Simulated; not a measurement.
# Al2Se6S, a composed functional: a self-consistent calculation at fixed positions

Program: an electronic-structure code (development build), plane waves with its own PAW datasets. The cell is a crystal's, with a point defect. It was generated, and needn't be a real material.

## Input

Lengths are in Å, energies in eV and positions fractional. Keys for the starting density, mixing and convergence are left out.

```yaml
crystal:
  lattice:
    - [-2.523492, 8.017988, 5.218979]
    - [5.351557, 0.067325, 0.052948]
    - [2.658142, 2.596398, -5.031416]
  atoms:
    - { symbol: Al, position: [0.019872, 0.02289, 0.006178] }
    - { symbol: Al, position: [0.498648, 0.994961, 0.472636] }
    - { symbol: Se, position: [0.226225, 0.45944, 0.295112] }
    - { symbol: Se, position: [0.747331, 0.499405, 0.771954] }
    - { symbol: Se, position: [0.097786, 0.720607, 0.608626] }
    - { symbol: Se, position: [0.613838, 0.777302, 0.075094] }
    - { symbol: Se, position: [0.383901, 0.221217, 0.847048] }
    - { symbol: Se, position: [0.8694, 0.249881, 0.398219] }
    - { symbol: S, position: [0.778786, 0.042201, 0.811468] }
kpoints:
  mp_grid: { grid: [2, 4, 3], shift: [0.5, 0.5, 0.0] }
magnetization:
  spin_polarized: false
scf:
  occupations: { method: fermi_dirac }
  lower_state_search: "off"
hamiltonian:
  pseudopotentials: { kind: paw }
  xc: { exchange: { pbe: 0.31, b88: 0.69 }, correlation: pbe }
basis:
  ecutwfc: 420
```

## Result

- Free energy: -34835.8982 eV per cell, -3870.6554 eV per atom (its zero depends on the PAW datasets)
- Energy extrapolated to zero smearing: -34835.6729 eV per cell
- Valence electrons: 108
- k-points at the start of the run: 12
- Spin: not polarised

Electrons near each atom are the smooth valence density's integral over a sphere (radii in Å: Al 1.40, Se 1.40, S 1.32). The spheres may overlap, only waves up to 11 Å⁻¹ are summed, and the values aren't ionic charges.

| Atom | Electrons |
|---|---|
| Al 1 | 1.51 |
| Al 2 | 1.44 |
| Se 3 | 14.50 |
| Se 4 | 14.67 |
| Se 5 | 14.49 |
| Se 6 | 14.73 |
| Se 7 | 14.51 |
| Se 8 | 14.61 |
| S 9 | 5.27 |

Long-wave Fourier components of the smooth valence density, as its integral over the cell times exp(-iG·r), in electrons:

| h k l | d, Å | Re | Im |
|---|---|---|---|
| 1 0 0 | 9.550 | 2.97 | 7.38 |
| 0 0 1 | 5.637 | -1.87 | 9.96 |
| 1 0 -1 | 5.102 | -20.8 | 11.5 |
| 0 1 0 | 4.776 | -17.5 | -4.92 |
| 2 0 0 | 4.775 | -20.6 | -2.41 |
| 1 -1 -1 | 4.701 | -20.6 | -1.47 |
| 0 1 1 | 4.660 | 6.89 | 6.96 |
| 1 0 1 | 4.640 | -35.8 | 4.23 |
| 1 -1 0 | 4.609 | -4.22 | 3.83 |
| 1 1 0 | 3.999 | -8.39 | 4.56 |
| 2 -1 -1 | 3.881 | 3.20 | 8.58 |
| 2 0 -1 | 3.855 | 5.38 | -3.07 |
| 1 1 1 | 3.814 | -23.2 | -7.83 |
| 2 -1 0 | 3.721 | -24.8 | -1.81 |

This state isn't known to be the ground state.
